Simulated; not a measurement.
# CuO6TeBa2, PBE: a self-consistent calculation at fixed positions

Program: an electronic-structure code (development build), plane waves with its own PAW datasets. The cell is strained, with displaced atoms. It was generated, and needn't be a real material.

## Input

Lengths are in Å, energies in eV and positions fractional. Keys for the starting density, mixing and convergence are left out.

```yaml
crystal:
  lattice:
    - [-0.007552, 5.569642, 0.005291]
    - [5.57126, -0.007552, -0.002009]
    - [2.783407, 2.776955, -4.303348]
  atoms:
    - { symbol: Cu, position: [0.01677, 0.01213, 0.966596] }
    - { symbol: O, position: [0.244339, 0.28519, 0.998061] }
    - { symbol: O, position: [0.273343, 0.787031, 0.005393] }
    - { symbol: O, position: [0.756514, 0.734285, 0.999486] }
    - { symbol: O, position: [0.741139, 0.249933, 0.987272] }
    - { symbol: Te, position: [0.519058, 0.474789, 0.023207] }
    - { symbol: O, position: [0.319596, 0.279919, 0.415229] }
    - { symbol: O, position: [0.718998, 0.719825, 0.549889] }
    - { symbol: Ba, position: [0.710625, 0.259229, 0.500414] }
    - { symbol: Ba, position: [0.229651, 0.731435, 0.513182] }
kpoints:
  mp_grid: { grid: [4, 4, 4], shift: [0.5, 0.0, 0.0] }
magnetization:
  spin_polarized: true
  magnetic_field: -101.13
scf:
  occupations: { method: fermi_dirac }
hamiltonian:
  pseudopotentials: { kind: paw }
  xc: pbe
basis:
  ecutwfc: 420
```

## Result

- Free energy: -28908.9402 eV per cell, -2890.8940 eV per atom (its zero depends on the PAW datasets)
- Energy extrapolated to zero smearing: -28908.9112 eV per cell
- Valence electrons: 91
- k-points at the start of the run: 32
- Spin: collinear
- Total spin moment of the cell: about -0.8 μB

Electrons near each atom are the smooth valence density's integral over a sphere (radii in Å: Cu 1.40, O 0.95, Te 1.40, Ba 1.40). The spheres may overlap, only waves up to 11 Å⁻¹ are summed, and the values aren't ionic charges. The spin moments are the program's own, from other spheres that don't overlap.

| Atom | Electrons | Spin moment, μB |
|---|---|---|
| Cu 1 | 18.69 | -0.49 |
| O 2 | 5.71 | -0.06 |
| O 3 | 5.64 | -0.12 |
| O 4 | 5.79 | -0.05 |
| O 5 | 5.87 | -0.02 |
| Te 6 | 15.99 | 0.00 |
| O 7 | 5.97 | -0.02 |
| O 8 | 5.66 | -0.05 |
| Ba 9 | 7.48 | 0.00 |
| Ba 10 | 7.43 | 0.00 |

Long-wave Fourier components of the smooth valence density, as its integral over the cell times exp(-iG·r), in electrons:

| h k l | d, Å | Re | Im |
|---|---|---|---|
| 1 0 0 | 4.681 | -0.24 | 0.03 |
| 0 1 1 | 4.679 | 2.64 | 1.65 |
| 0 1 0 | 4.676 | 1.06 | -3.16 |
| 1 0 1 | 4.672 | 3.68 | 4.96 |
| 0 0 1 | 4.305 | 27.7 | 1.48 |
| 1 -1 0 | 3.944 | 26.4 | -6.53 |
| 1 1 1 | 3.934 | 26.6 | -3.45 |
| 1 -1 -1 | 2.911 | 21.5 | -1.51 |
| 1 -1 1 | 2.905 | 19.7 | -0.53 |
| 1 1 0 | 2.905 | 21.2 | -0.72 |
| 1 1 2 | 2.903 | 20.0 | 0.63 |
| 0 2 1 | 2.786 | 20.7 | 5.99 |
| 2 0 1 | 2.785 | 19.0 | -1.95 |
| 1 0 -1 | 2.553 | 10.0 | -5.48 |

This state isn't known to be the ground state.
